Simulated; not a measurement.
# TlSe2Ni2, a composed functional: a self-consistent calculation at fixed positions

Program: an electronic-structure code (development build), plane waves with its own PAW datasets. The cell is a known structure type with other elements put in, at an estimated volume. It was generated, and needn't be a real material.

## Input

Lengths are in Å, energies in eV and positions fractional. Keys for the starting density, mixing and convergence are left out.

```yaml
crystal:
  lattice:
    - [0.0, 3.880258, 0.0]
    - [3.880258, 0.0, 0.0]
    - [1.940129, 1.940129, -6.805745]
  atoms:
    - { symbol: Tl, position: [0.0, 0.0, 0.0] }
    - { symbol: Se, position: [0.3537, 0.3537, 0.2926] }
    - { symbol: Se, position: [0.6463, 0.6463, 0.7074] }
    - { symbol: Ni, position: [0.75, 0.25, 0.5] }
    - { symbol: Ni, position: [0.25, 0.75, 0.5] }
kpoints:
  mp_grid: { grid: [5, 5, 3], shift: [0.5, 0.5, 0.5] }
magnetization:
  spin_polarized: false
scf:
  occupations: { method: fermi_dirac }
  lower_state_search: "off"
hamiltonian:
  pseudopotentials: { kind: paw }
  xc: { exchange: r2scan, correlation: pbe }
basis:
  ecutwfc: 500
```

## Result

- Free energy: -34102.8070 eV per cell, -6820.5614 eV per atom (its zero depends on the PAW datasets)
- Energy extrapolated to zero smearing: -34102.7085 eV per cell
- Valence electrons: 81
- k-points at the start of the run: 24
- Spin: not polarised

Electrons near each atom are the smooth valence density's integral over a sphere (radii in Å: Tl 1.40, Se 1.40, Ni 1.38). The spheres may overlap, only waves up to 11 Å⁻¹ are summed, and the values aren't ionic charges.

| Atom | Electrons |
|---|---|
| Tl 1 | 11.15 |
| Se 2 | 15.16 |
| Se 3 | 15.16 |
| Ni 4 | 17.68 |
| Ni 5 | 17.68 |

Long-wave Fourier components of the smooth valence density, as the integral over the cell of the density times exp(-iG·r), in electrons:

| h k l | d, Å | Re | Im |
|---|---|---|---|
| 0 0 1 | 6.806 | -30.4 | 0.00 |
| 0 1 0 | 3.732 | -6.52 | 0.00 |
| 0 1 1 | 3.732 | -6.52 | 0.00 |
| 1 0 0 | 3.732 | -6.52 | 0.00 |
| 1 0 1 | 3.732 | -6.52 | 0.00 |
| 0 0 2 | 3.403 | 16.4 | 0.00 |
| 0 1 2 | 2.949 | 26.7 | 0.00 |
| 0 1 -1 | 2.949 | 26.7 | 0.00 |
| 1 0 2 | 2.949 | 26.7 | 0.00 |
| 1 0 -1 | 2.949 | 26.7 | 0.00 |
| 1 1 1 | 2.744 | 0.72 | 0.00 |
| 1 -1 0 | 2.744 | 0.72 | 0.00 |
| 1 1 0 | 2.545 | 25.6 | 0.00 |
| 1 1 2 | 2.545 | 25.6 | 0.00 |

This state isn't known to be the ground state. Spin polarisation was switched off, and a magnetic state may lie much lower.
